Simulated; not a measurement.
# F2Hf, PBE: a self-consistent calculation at fixed positions

Program: an electronic-structure code (development build), plane waves with its own PAW datasets. The system is an isolated atom, molecule or cluster in a periodic box.

## Input

Lengths are in Å, energies in eV and positions fractional. Keys for the starting density, mixing and convergence are left out.

```yaml
crystal:
  lattice:
    - [11.470899, 0.0, 0.0]
    - [0.0, 11.470899, 0.0]
    - [0.0, 0.0, 11.470899]
  atoms:
    - { symbol: F, position: [0.5, 0.5, 0.5] }
    - { symbol: Hf, position: [0.486046395, 0.661738908, 0.542474335] }
    - { symbol: F, position: [0.628712971, 0.661738908, 0.613947717] }
kpoints:
  mp_grid: { grid: [1, 1, 1], shift: [0.0, 0.0, 0.0] }
magnetization:
  spin_polarized: false
scf:
  occupations: { method: fermi_dirac, width: 0.0336 }
  lower_state_search: "off"
hamiltonian:
  pseudopotentials: { kind: paw }
  xc: pbe
basis:
  ecutwfc: 420
```

## Result

- Free energy: -17337.7581 eV per cell, -5779.2527 eV per atom (its zero depends on the PAW datasets)
- Energy extrapolated to zero smearing: -17337.7581 eV per cell
- Valence electrons: 40
- k-points at the start of the run: 1
- Spin: not polarised

Electrons near each atom are the smooth valence density's integral over a sphere (radii in Å: F 0.96, Hf 1.40). The spheres may overlap, only waves up to 11 Å⁻¹ are summed, and the values aren't ionic charges.

| Atom | Electrons |
|---|---|
| F 1 | 6.69 |
| Hf 2 | 24.22 |
| F 3 | 6.75 |

Long-wave Fourier components of the smooth valence density, as its integral over the cell times exp(-iG·r), in electrons:

| h k l | d, Å | Re | Im |
|---|---|---|---|
| 0 0 1 | 11.471 | -36.2 | 11.1 |
| 0 1 0 | 11.471 | -23.8 | 27.0 |
| 1 0 0 | 11.471 | -36.6 | 2.90 |
| 0 1 1 | 8.111 | 12.6 | -29.7 |
| 0 1 -1 | 8.111 | 31.0 | -18.2 |
| 1 0 1 | 8.111 | 30.8 | -11.1 |
| 1 0 -1 | 8.111 | 36.1 | 7.61 |
| 1 1 0 | 8.111 | 19.5 | -25.8 |
| 1 -1 0 | 8.111 | 24.4 | 22.8 |
| 1 1 1 | 6.623 | -9.74 | 25.4 |
| 1 1 -1 | 6.623 | -28.0 | 20.2 |
| 1 -1 1 | 6.623 | -28.2 | -13.9 |
| 1 -1 -1 | 6.623 | -15.5 | -28.0 |
| 0 0 2 | 5.735 | 26.8 | -17.9 |

This state isn't known to be the ground state.
